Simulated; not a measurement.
# NiF, a composed functional: a self-consistent calculation at fixed positions

Program: an electronic-structure code (development build), plane waves with its own PAW datasets. The cell is a known structure type with other elements put in, then strained and with its atoms displaced. It was generated, and needn't be a real material.

## Input

Lengths are in Å, energies in eV and positions fractional. Keys for the starting density, mixing and convergence are left out.

```yaml
crystal:
  lattice:
    - [0.032863, 2.120052, 2.11469]
    - [2.176376, -0.025698, 2.173252]
    - [2.15512, 2.157358, -0.004442]
  atoms:
    - { symbol: Ni, position: [0.939387, 0.020229, 0.977204], spin: 2.0 }
    - { symbol: F, position: [0.491951, 0.653666, 0.360297], spin: 0.0 }
kpoints:
  mp_grid: { grid: [5, 4, 4], shift: [0, 0, 0] }
magnetization:
  spin_polarized: true
scf:
  occupations: { method: cold, width: 0.0213 }
hamiltonian:
  pseudopotentials: { kind: paw }
  xc: { exchange: pbe, correlation: pbe, exx: { coeff: 0.17 } }
basis:
  ecutwfc: 420
```

## Result

The hybrid ran on the mesh above. Its free energy and density were then corrected to a 7×7×7 mesh, by adding the change that a PBE run showed between the two meshes.

- Free energy: -6644.8741 eV per cell, -3322.4371 eV per atom (its zero depends on the PAW datasets)
- Valence electrons: 25
- k-points at the start of the run: 42
- Spin: collinear
- Total spin moment of the cell: about 1.1 μB

Electrons near each atom are the smooth valence density's integral over a sphere (radii in Å: Ni 1.38, F 0.96). The spheres may overlap, only waves up to 11 Å⁻¹ are summed, and the values aren't ionic charges. The spin moments are the program's own, from other spheres that don't overlap.

| Atom | Electrons | Spin moment, μB |
|---|---|---|
| Ni 1 | 17.94 | 0.92 |
| F 2 | 6.83 | 0.05 |

Long-wave Fourier components of the smooth valence density, as its integral over the cell times exp(-iG·r), in electrons:

| h k l | d, Å | Re | Im |
|---|---|---|---|
| 0 1 0 | 2.522 | 9.60 | 2.46 |
| 0 0 1 | 2.489 | 9.18 | -1.98 |
| 1 1 1 | 2.482 | 6.59 | 5.00 |
| 1 0 0 | 2.432 | 6.59 | 4.34 |
| 1 0 1 | 2.151 | 12.3 | 9.03 |
| 0 1 1 | 2.149 | 15.5 | -0.19 |
| 1 1 0 | 2.145 | 13.6 | -0.52 |
| 0 1 -1 | 1.542 | 7.26 | -4.91 |
| 1 2 1 | 1.538 | 9.50 | -0.13 |
| 1 1 2 | 1.525 | 8.71 | 6.18 |
| 1 -1 0 | 1.516 | 8.38 | 6.18 |
| 1 0 -1 | 1.499 | 9.63 | -0.07 |
| 2 1 1 | 1.497 | 8.40 | 5.68 |
| 1 2 0 | 1.313 | 7.31 | 2.78 |

This state isn't known to be the ground state.
